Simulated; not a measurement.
# RbZn4P3, a composed functional: a self-consistent calculation at fixed positions

Program: an electronic-structure code (development build), plane waves with its own PAW datasets. The cell is strained, with displaced atoms. It was generated, and needn't be a real material.

## Input

Lengths are in Å, energies in eV and positions fractional. Keys for the starting density, mixing and convergence are left out.

```yaml
crystal:
  lattice:
    - [3.923147, 0.020037, -0.022715]
    - [0.020037, 4.071728, 0.033199]
    - [-0.056343, 0.08235, 9.92014]
  atoms:
    - { symbol: Rb, position: [0.008525, 0.981759, 0.500683] }
    - { symbol: Zn, position: [0.998187, 0.524966, 0.133393] }
    - { symbol: Zn, position: [0.49244, 0.951372, 0.160014] }
    - { symbol: Zn, position: [0.018038, 0.525625, 0.839886] }
    - { symbol: Zn, position: [0.500811, 0.951425, 0.853825] }
    - { symbol: P, position: [0.518185, 0.518896, 0.292796] }
    - { symbol: P, position: [0.465001, 0.517788, 0.703085] }
    - { symbol: P, position: [0.009251, 0.974709, 0.01269] }
kpoints:
  mp_grid: { grid: [3, 3, 1], shift: [0, 0, 0] }
magnetization:
  spin_polarized: false
scf:
  occupations: { method: fermi_dirac }
hamiltonian:
  pseudopotentials: { kind: paw }
  xc:
    exchange: pbe
    correlation: pbe
    exx: { coeff: 0.316, omega: 0.338 }
basis:
  ecutwfc: 420
```

## Result

The hybrid ran on the mesh above. Its free energy and density were then corrected to a 5×5×2 mesh, by adding the change that a PBE run showed between the two meshes.

- Free energy: -18816.4665 eV per cell, -2352.0583 eV per atom (its zero depends on the PAW datasets)
- Valence electrons: 72
- k-points at the start of the run: 5
- Spin: not polarised

Electrons near each atom are the smooth valence density's integral over a sphere (radii in Å: Rb 1.40, Zn 1.40, P 1.39). The spheres may overlap, only waves up to 11 Å⁻¹ are summed, and the values aren't ionic charges.

| Atom | Electrons |
|---|---|
| Rb 1 | 7.46 |
| Zn 2 | 11.56 |
| Zn 3 | 11.57 |
| Zn 4 | 11.44 |
| Zn 5 | 11.39 |
| P 6 | 4.62 |
| P 7 | 4.61 |
| P 8 | 4.94 |

Long-wave Fourier components of the smooth valence density, as its integral over the cell times exp(-iG·r), in electrons:

| h k l | d, Å | Re | Im |
|---|---|---|---|
| 0 0 1 | 9.919 | 20.7 | 0.20 |
| 0 0 2 | 4.959 | -8.78 | -1.06 |
| 0 1 0 | 4.071 | 1.86 | 10.7 |
| 1 0 0 | 3.923 | 2.54 | -2.15 |
| 0 1 1 | 3.788 | -2.03 | 3.18 |
| 0 1 -1 | 3.744 | -2.07 | 6.18 |
| 1 0 -1 | 3.662 | -2.04 | -1.71 |
| 1 0 1 | 3.634 | 0.73 | 0.72 |
| 0 0 3 | 3.306 | -32.2 | -2.23 |
| 0 1 2 | 3.172 | 8.80 | -1.11 |
| 0 1 -2 | 3.122 | 8.51 | -3.11 |
| 1 0 -2 | 3.094 | 10.7 | 2.03 |
| 1 0 2 | 3.059 | 10.9 | -1.23 |
| 1 1 0 | 2.839 | -22.8 | -1.64 |

This state isn't known to be the ground state.
